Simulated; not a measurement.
# O6Cu3LuBa2, a composed functional: a self-consistent calculation at fixed positions

Program: an electronic-structure code (development build), plane waves with its own PAW datasets. The cell is strained, with displaced atoms. It was generated, and needn't be a real material.

## Input

Lengths are in Å, energies in eV and positions fractional. Keys for the starting density, mixing and convergence are left out.

```yaml
crystal:
  lattice:
    - [3.833178, 0.002133, -0.005851]
    - [0.002133, 3.837917, -0.001272]
    - [-0.018043, -0.003921, 11.817482]
  atoms:
    - { symbol: O, position: [0.972957, 0.013709, 0.154322] }
    - { symbol: O, position: [0.042323, 0.076938, 0.843634] }
    - { symbol: Cu, position: [0.017088, 0.975349, 0.37262] }
    - { symbol: Cu, position: [0.953841, 0.009399, 0.636231] }
    - { symbol: Lu, position: [0.515867, 0.475714, 0.478988] }
    - { symbol: Ba, position: [0.555084, 0.519174, 0.190208] }
    - { symbol: Ba, position: [0.455903, 0.538224, 0.808696] }
    - { symbol: Cu, position: [0.955383, 0.057008, 0.996736] }
    - { symbol: O, position: [0.953129, 0.480124, 0.379813] }
    - { symbol: O, position: [0.530089, 0.984922, 0.38392] }
    - { symbol: O, position: [0.009802, 0.447251, 0.614644] }
    - { symbol: O, position: [0.480552, 0.090715, 0.622037] }
kpoints:
  mp_grid: { grid: [5, 5, 2], shift: [0.0, 0.0, 0.0] }
magnetization:
  spin_polarized: false
scf:
  occupations: { method: fermi_dirac }
  lower_state_search: "off"
hamiltonian:
  pseudopotentials: { kind: paw }
  xc: { exchange: { rpbe: 0.35, rpw86: 0.65 }, correlation: pbe }
basis:
  ecutwfc: 420
```

## Result

- Free energy: -50133.1940 eV per cell, -4177.7662 eV per atom (its zero depends on the PAW datasets)
- Energy extrapolated to zero smearing: -50133.1614 eV per cell
- Valence electrons: 138
- k-points at the start of the run: 26
- Spin: not polarised

Electrons near each atom are the smooth valence density's integral over a sphere (radii in Å: O 0.95, Cu 1.40, Lu 1.40, Ba 1.40). The spheres may overlap, only waves up to 11 Å⁻¹ are summed, and the values aren't ionic charges.

| Atom | Electrons |
|---|---|
| O 1 | 5.64 |
| O 2 | 5.66 |
| Cu 3 | 19.34 |
| Cu 4 | 19.51 |
| Lu 5 | 23.19 |
| Ba 6 | 7.43 |
| Ba 7 | 7.41 |
| Cu 8 | 18.97 |
| O 9 | 5.78 |
| O 10 | 5.78 |
| O 11 | 5.72 |
| O 12 | 5.68 |

Long-wave Fourier components of the smooth valence density, as its integral over the cell times exp(-iG·r), in electrons:

| h k l | d, Å | Re | Im |
|---|---|---|---|
| 0 0 1 | 11.817 | -34.6 | -2.01 |
| 0 0 2 | 5.909 | 22.8 | 6.53 |
| 0 0 3 | 3.939 | 16.2 | -9.04 |
| 0 1 0 | 3.838 | 26.6 | -12.7 |
| 1 0 0 | 3.833 | 27.4 | 10.5 |
| 0 1 -1 | 3.651 | 8.75 | -4.36 |
| 0 1 1 | 3.650 | 20.9 | 1.56 |
| 1 0 -1 | 3.649 | 13.2 | -3.10 |
| 1 0 1 | 3.643 | 17.8 | 2.08 |
| 1 0 -2 | 3.220 | -8.59 | 9.04 |
| 0 1 -2 | 3.220 | 1.38 | -4.14 |
| 0 1 2 | 3.218 | -8.24 | -12.1 |
| 1 0 2 | 3.211 | 2.56 | 1.85 |
| 0 0 4 | 2.954 | -22.5 | 12.8 |

This state isn't known to be the ground state.
